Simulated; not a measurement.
# SrC5O5, PBE: a self-consistent calculation at fixed positions

Program: an electronic-structure code (development build), plane waves with its own PAW datasets. The system is an isolated atom, molecule or cluster in a periodic box.

## Input

Lengths are in Å, energies in eV and positions fractional. Keys for the starting density, mixing and convergence are left out.

```yaml
crystal:
  lattice:
    - [14.81514, 0.0, 0.0]
    - [0.0, 14.884544, 0.0]
    - [0.0, 0.0, 15.448322]
  atoms:
    - { symbol: Sr, position: [0.485620071, 0.492806139, 0.539852018] }
    - { symbol: C, position: [0.387193483, 0.631418085, 0.582077867] }
    - { symbol: O, position: [0.336010344, 0.682901274, 0.609149286] }
    - { symbol: C, position: [0.620451346, 0.427937782, 0.642202123] }
    - { symbol: O, position: [0.681415786, 0.400132392, 0.694473629] }
    - { symbol: C, position: [0.458030863, 0.414845707, 0.378188022] }
    - { symbol: O, position: [0.448980068, 0.371733072, 0.305526371] }
    - { symbol: C, position: [0.603097574, 0.613704222, 0.460557409] }
    - { symbol: O, position: [0.66125098, 0.661947809, 0.427561083] }
    - { symbol: C, position: [0.370251682, 0.37807613, 0.614481267] }
    - { symbol: O, position: [0.318584214, 0.317098726, 0.641534341] }
kpoints:
  mp_grid: { grid: [1, 1, 1], shift: [0.0, 0.0, 0.0] }
magnetization:
  spin_polarized: false
scf:
  occupations: { method: fermi_dirac, width: 0.084 }
  lower_state_search: "off"
hamiltonian:
  pseudopotentials: { kind: paw }
  xc: pbe
basis:
  ecutwfc: 420
```

## Result

- Free energy: -7625.9609 eV per cell, -693.2692 eV per atom (its zero depends on the PAW datasets)
- Energy extrapolated to zero smearing: -7625.8084 eV per cell
- Valence electrons: 60
- k-points at the start of the run: 1
- Spin: not polarised

Electrons near each atom are the smooth valence density's integral over a sphere (radii in Å: Sr 1.40, C 1.06, O 0.95). The spheres may overlap, only waves up to 11 Å⁻¹ are summed, and the values aren't ionic charges.

| Atom | Electrons |
|---|---|
| Sr 1 | 8.05 |
| C 2 | 4.68 |
| O 3 | 5.93 |
| C 4 | 4.08 |
| O 5 | 5.71 |
| C 6 | 3.99 |
| O 7 | 5.68 |
| C 8 | 4.28 |
| O 9 | 5.80 |
| C 10 | 4.18 |
| O 11 | 5.75 |

Long-wave Fourier components of the smooth valence density, as its integral over the cell times exp(-iG·r), in electrons:

| h k l | d, Å | Re | Im |
|---|---|---|---|
| 0 0 1 | 15.448 | -42.2 | 12.0 |
| 0 1 0 | 14.884 | -41.5 | -4.26 |
| 1 0 0 | 14.815 | -41.4 | -4.10 |
| 0 1 1 | 10.719 | 32.8 | -10.3 |
| 0 1 -1 | 10.719 | 26.1 | 5.02 |
| 1 0 1 | 10.693 | 33.7 | -0.23 |
| 1 0 -1 | 10.693 | 26.0 | 7.12 |
| 1 1 0 | 10.500 | 26.5 | 3.35 |
| 1 -1 0 | 10.500 | 34.2 | -3.77 |
| 1 1 1 | 8.684 | -16.9 | 9.27 |
| 1 1 -1 | 8.684 | -20.2 | -8.49 |
| 1 -1 1 | 8.684 | -26.1 | -5.65 |
| 1 -1 -1 | 8.684 | -25.9 | 1.95 |
| 0 0 2 | 7.724 | 6.89 | -15.7 |

This state isn't known to be the ground state.
